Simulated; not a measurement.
# HoSi2, PBE: a self-consistent calculation at fixed positions

Program: an electronic-structure code (development build), plane waves with its own PAW datasets. The cell is a known structure type with other elements put in, then strained and with its atoms displaced. It was generated, and needn't be a real material.

## Input

Lengths are in Å, energies in eV and positions fractional. Keys for the starting density, mixing and convergence are left out.

```yaml
crystal:
  lattice:
    - [3.737634, -0.029488, 0.032108]
    - [-1.894354, 3.156388, 0.0069]
    - [0.034011, 0.028076, 4.029878]
  atoms:
    - { symbol: Ho, position: [0.000471, 0.99557, 0.992716] }
    - { symbol: Si, position: [0.310238, 0.667241, 0.490569] }
    - { symbol: Si, position: [0.67132, 0.329256, 0.495089] }
kpoints:
  mp_grid: { grid: [6, 6, 5], shift: [0.5, 0.5, 0.5] }
magnetization:
  spin_polarized: false
scf:
  occupations: { method: fermi_dirac }
  lower_state_search: "off"
hamiltonian:
  pseudopotentials: { kind: paw }
  xc: pbe
basis:
  ecutwfc: 420
```

## Result

- Free energy: -12589.3040 eV per cell, -4196.4347 eV per atom (its zero depends on the PAW datasets)
- Energy extrapolated to zero smearing: -12589.0168 eV per cell
- Valence electrons: 29
- k-points at the start of the run: 90
- Spin: not polarised

Electrons near each atom are the smooth valence density's integral over a sphere (radii in Å: Ho 1.40, Si 1.40). The spheres may overlap, only waves up to 11 Å⁻¹ are summed, and the values aren't ionic charges.

| Atom | Electrons |
|---|---|
| Ho 1 | 19.22 |
| Si 2 | 4.26 |
| Si 3 | 4.26 |

Long-wave Fourier components of the smooth valence density, as the integral over the cell of the density times exp(-iG·r), in electrons:

| h k l | d, Å | Re | Im |
|---|---|---|---|
| 0 0 1 | 4.029 | 12.1 | 0.56 |
| 1 -1 0 | 3.235 | 12.6 | -0.53 |
| 1 0 0 | 3.189 | 13.1 | -0.11 |
| 0 1 0 | 3.141 | 12.8 | 0.38 |
| 1 -1 1 | 2.532 | 12.7 | 0.25 |
| 1 0 1 | 2.528 | 12.4 | 0.56 |
| 1 -1 -1 | 2.513 | 12.5 | -0.90 |
| 0 1 1 | 2.495 | 12.3 | 0.90 |
| 1 0 -1 | 2.474 | 12.1 | -0.56 |
| 0 1 -1 | 2.460 | 12.1 | -0.23 |
| 0 0 2 | 2.015 | 9.53 | 0.87 |
| 2 -1 0 | 1.868 | 8.42 | -0.31 |
| 1 -2 0 | 1.839 | 8.19 | -0.50 |
| 1 1 0 | 1.814 | 7.95 | 0.18 |

This state isn't known to be the ground state. Spin polarisation was switched off, and a magnetic state may lie much lower.
